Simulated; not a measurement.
# PdH3Eu, a composed functional: a self-consistent calculation at fixed positions

Program: an electronic-structure code (development build), plane waves with its own PAW datasets. The cell matches entry 4343724 of the Crystallography Open Database, at 0.997 times its volume per atom.

## Input

Lengths are in Å, energies in eV and positions fractional. Keys for the starting density, mixing and convergence are left out.

```yaml
crystal:
  lattice:
    - [3.796548, 0.0, 0.0]
    - [0.0, 3.796548, 0.0]
    - [0.0, 0.0, 3.796548]
  atoms:
    - { symbol: Pd, position: [0.0, 0.0, 0.0] }
    - { symbol: H, position: [0.5, 0.0, 0.0] }
    - { symbol: H, position: [0.0, 0.5, 0.0] }
    - { symbol: H, position: [0.0, 0.0, 0.5] }
    - { symbol: Eu, position: [0.5, 0.5, 0.5] }
kpoints:
  mp_grid: { grid: [3, 3, 3], shift: [0, 0, 0] }
magnetization:
  spin_polarized: false
scf:
  occupations: { method: fermi_dirac }
hamiltonian:
  pseudopotentials: { kind: paw }
  xc:
    exchange: hjs_pbesol
    correlation: pbesol
    exx: { coeff: 0.334, omega: 0.192 }
basis:
  ecutwfc: 420
```

## Result

The hybrid ran on the mesh above. Its free energy and density were then corrected to a 5×5×5 mesh, by adding the change that a PBEsol run showed between the two meshes.

- Free energy: -15679.4887 eV per cell, -3135.8977 eV per atom (its zero depends on the PAW datasets)
- Valence electrons: 38
- Spin: not polarised

Electrons near each atom are the smooth valence density's integral over a sphere (radii in Å: Pd 1.40, H 0.66, Eu 1.40). The spheres may overlap, only waves up to 11 Å⁻¹ are summed, and the values aren't ionic charges.

| Atom | Electrons |
|---|---|
| Pd 1 | 17.58 |
| H 2 | 0.62 |
| H 3 | 0.62 |
| H 4 | 0.62 |
| Eu 5 | 14.54 |

Long-wave Fourier components of the smooth valence density, as its integral over the cell times exp(-iG·r), in electrons:

| h k l | d, Å | Re | Im |
|---|---|---|---|
| 0 0 1 | 3.796 | 3.04 | 0.00 |
| 0 1 0 | 3.796 | 3.04 | 0.00 |
| 1 0 0 | 3.796 | 3.04 | 0.00 |
| 0 1 1 | 2.685 | 18.5 | 0.00 |
| 0 1 -1 | 2.685 | 18.5 | 0.00 |
| 1 0 1 | 2.685 | 18.5 | 0.00 |
| 1 0 -1 | 2.685 | 18.5 | 0.00 |
| 1 1 0 | 2.685 | 18.5 | 0.00 |
| 1 -1 0 | 2.685 | 18.5 | 0.00 |
| 1 1 1 | 2.192 | 0.36 | 0.00 |
| 1 1 -1 | 2.192 | 0.35 | 0.00 |
| 1 -1 1 | 2.192 | 0.36 | 0.00 |
| 1 -1 -1 | 2.192 | 0.35 | 0.00 |
| 0 0 2 | 1.898 | 13.2 | 0.00 |

A later search on this cell and these settings reached a lower state, so the state above isn't the ground state.
